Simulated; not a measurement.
# B2F6, PBE: a self-consistent calculation at fixed positions

Program: an electronic-structure code (development build), plane waves with its own PAW datasets. The cell is a known structure type with other elements put in, at an estimated volume. It was generated, and needn't be a real material.

## Input

Lengths are in Å, energies in eV and positions fractional. Keys for the starting density, mixing and convergence are left out.

```yaml
crystal:
  lattice:
    - [4.683056, 0.0, 0.0]
    - [-2.341528, 4.055645, 0.0]
    - [0.0, 0.0, 4.986161]
  atoms:
    - { symbol: B, position: [0.3333, 0.6667, 0.25] }
    - { symbol: B, position: [0.6666, 0.3333, 0.75] }
    - { symbol: F, position: [0.04715, 0.36314, 0.25] }
    - { symbol: F, position: [0.68401, 0.04715, 0.75] }
    - { symbol: F, position: [0.63686, 0.68401, 0.25] }
    - { symbol: F, position: [0.95285, 0.63686, 0.75] }
    - { symbol: F, position: [0.31599, 0.95285, 0.25] }
    - { symbol: F, position: [0.36314, 0.31599, 0.75] }
kpoints:
  mp_grid: { grid: [5, 5, 4], shift: [0.0, 0.0, 0.5] }
magnetization:
  spin_polarized: false
scf:
  occupations: { method: fermi_dirac }
  lower_state_search: "off"
hamiltonian:
  pseudopotentials: { kind: paw }
  xc: pbe
total_charge: 2
basis:
  ecutwfc: 420
```

## Result

- Free energy: -5162.1437 eV per cell, -645.2680 eV per atom (its zero depends on the PAW datasets)
- Energy extrapolated to zero smearing: -5161.9719 eV per cell
- Valence electrons: 46
- k-points at the start of the run: 26
- Spin: not polarised

Electrons near each atom are the smooth valence density's integral over a sphere (radii in Å: B 1.15, F 0.96). The spheres may overlap, only waves up to 11 Å⁻¹ are summed, and the values aren't ionic charges.

| Atom | Electrons |
|---|---|
| B 1 | 5.05 |
| B 2 | 5.05 |
| F 3 | 6.59 |
| F 4 | 6.59 |
| F 5 | 6.59 |
| F 6 | 6.59 |
| F 7 | 6.59 |
| F 8 | 6.59 |

Long-wave Fourier components of the smooth valence density, as its integral over the cell times exp(-iG·r), in electrons:

| h k l | d, Å | Re | Im |
|---|---|---|---|
| 1 0 0 | 4.056 | -2.62 | 0.00 |
| 1 -1 0 | 4.056 | -2.62 | 0.00 |
| 0 1 0 | 4.056 | -2.61 | 0.00 |
| 1 0 1 | 3.146 | -6.83 | 0.00 |
| 1 0 -1 | 3.146 | 6.83 | 0.00 |
| 1 -1 1 | 3.146 | 6.83 | 0.00 |
| 1 -1 -1 | 3.146 | -6.83 | 0.00 |
| 0 1 1 | 3.146 | 6.83 | 0.00 |
| 0 1 -1 | 3.146 | -6.83 | 0.00 |
| 0 0 2 | 2.493 | -30.0 | 0.00 |
| 2 -1 0 | 2.341 | -11.4 | 0.00 |
| 1 1 0 | 2.341 | -11.4 | 0.00 |
| 1 -2 0 | 2.341 | -11.4 | 0.00 |
| 1 0 2 | 2.124 | 1.50 | 0.00 |

This state isn't known to be the ground state.
